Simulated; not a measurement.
# Br6Gd4, a composed functional: a self-consistent calculation at fixed positions

Program: an electronic-structure code (development build), plane waves with its own PAW datasets. The cell is strained, with displaced atoms. It was generated, and needn't be a real material.

## Input

Lengths are in Å, energies in eV and positions fractional. Keys for the starting density, mixing and convergence are left out.

```yaml
crystal:
  lattice:
    - [0.001183, 4.033968, 0.00336]
    - [8.310336, -2.014546, -0.00273]
    - [-2.986437, 2.008193, -9.495301]
  atoms:
    - { symbol: Br, position: [0.949235, 0.642565, 0.730476] }
    - { symbol: Br, position: [0.055486, 0.366093, 0.267433] }
    - { symbol: Br, position: [0.773816, 0.658776, 0.115936] }
    - { symbol: Br, position: [0.214749, 0.344026, 0.884652] }
    - { symbol: Gd, position: [0.428679, 0.780122, 0.954965] }
    - { symbol: Gd, position: [0.58425, 0.212015, 0.048398] }
    - { symbol: Gd, position: [0.145525, 0.975442, 0.703426] }
    - { symbol: Gd, position: [0.851646, 0.013491, 0.289436] }
    - { symbol: Br, position: [0.660388, 0.806442, 0.487063] }
    - { symbol: Br, position: [0.352438, 0.190746, 0.515793] }
kpoints:
  mp_grid: { grid: [5, 3, 2], shift: [0.5, 0.5, 0.0] }
magnetization:
  spin_polarized: false
scf:
  occupations: { method: fermi_dirac, width: 0.1332 }
  lower_state_search: standard
hamiltonian:
  pseudopotentials: { kind: paw }
  xc: { exchange: r2scan, correlation: pbesol }
basis:
  ecutwfc: 500
```

## Result

- Free energy: -54212.3207 eV per cell, -5421.2321 eV per atom (its zero depends on the PAW datasets)
- Energy extrapolated to zero smearing: -54211.9305 eV per cell
- Valence electrons: 114
- k-points at the start of the run: 16
- Spin: not polarised

Electrons near each atom are the smooth valence density's integral over a sphere (radii in Å: Br 1.40, Gd 1.40). The spheres may overlap, only waves up to 11 Å⁻¹ are summed, and the values aren't ionic charges.

| Atom | Electrons |
|---|---|
| Br 1 | 6.19 |
| Br 2 | 6.17 |
| Br 3 | 6.21 |
| Br 4 | 6.18 |
| Gd 5 | 15.80 |
| Gd 6 | 15.79 |
| Gd 7 | 15.79 |
| Gd 8 | 15.78 |
| Br 9 | 6.18 |
| Br 10 | 6.17 |

Long-wave Fourier components of the smooth valence density, as its integral over the cell times exp(-iG·r), in electrons:

| h k l | d, Å | Re | Im |
|---|---|---|---|
| 0 0 1 | 9.497 | 18.4 | -0.45 |
| 0 1 0 | 7.928 | 28.8 | 1.59 |
| 0 1 -1 | 7.249 | 4.01 | 0.16 |
| 0 1 1 | 5.348 | -21.8 | -0.53 |
| 0 1 -2 | 4.750 | -4.49 | 1.20 |
| 0 0 2 | 4.749 | 0.85 | -1.89 |
| 0 2 -1 | 4.124 | -19.8 | -0.52 |
| 0 2 0 | 3.964 | -9.35 | 0.66 |
| 1 0 0 | 3.888 | -2.29 | 1.16 |
| 1 -1 1 | 3.885 | 1.20 | 2.00 |
| 1 -1 0 | 3.776 | 4.07 | 0.72 |
| 1 0 1 | 3.773 | 5.63 | 1.39 |
| 0 2 -2 | 3.625 | -30.8 | -1.94 |
| 0 1 2 | 3.623 | -14.2 | -1.77 |

This state isn't known to be the ground state.
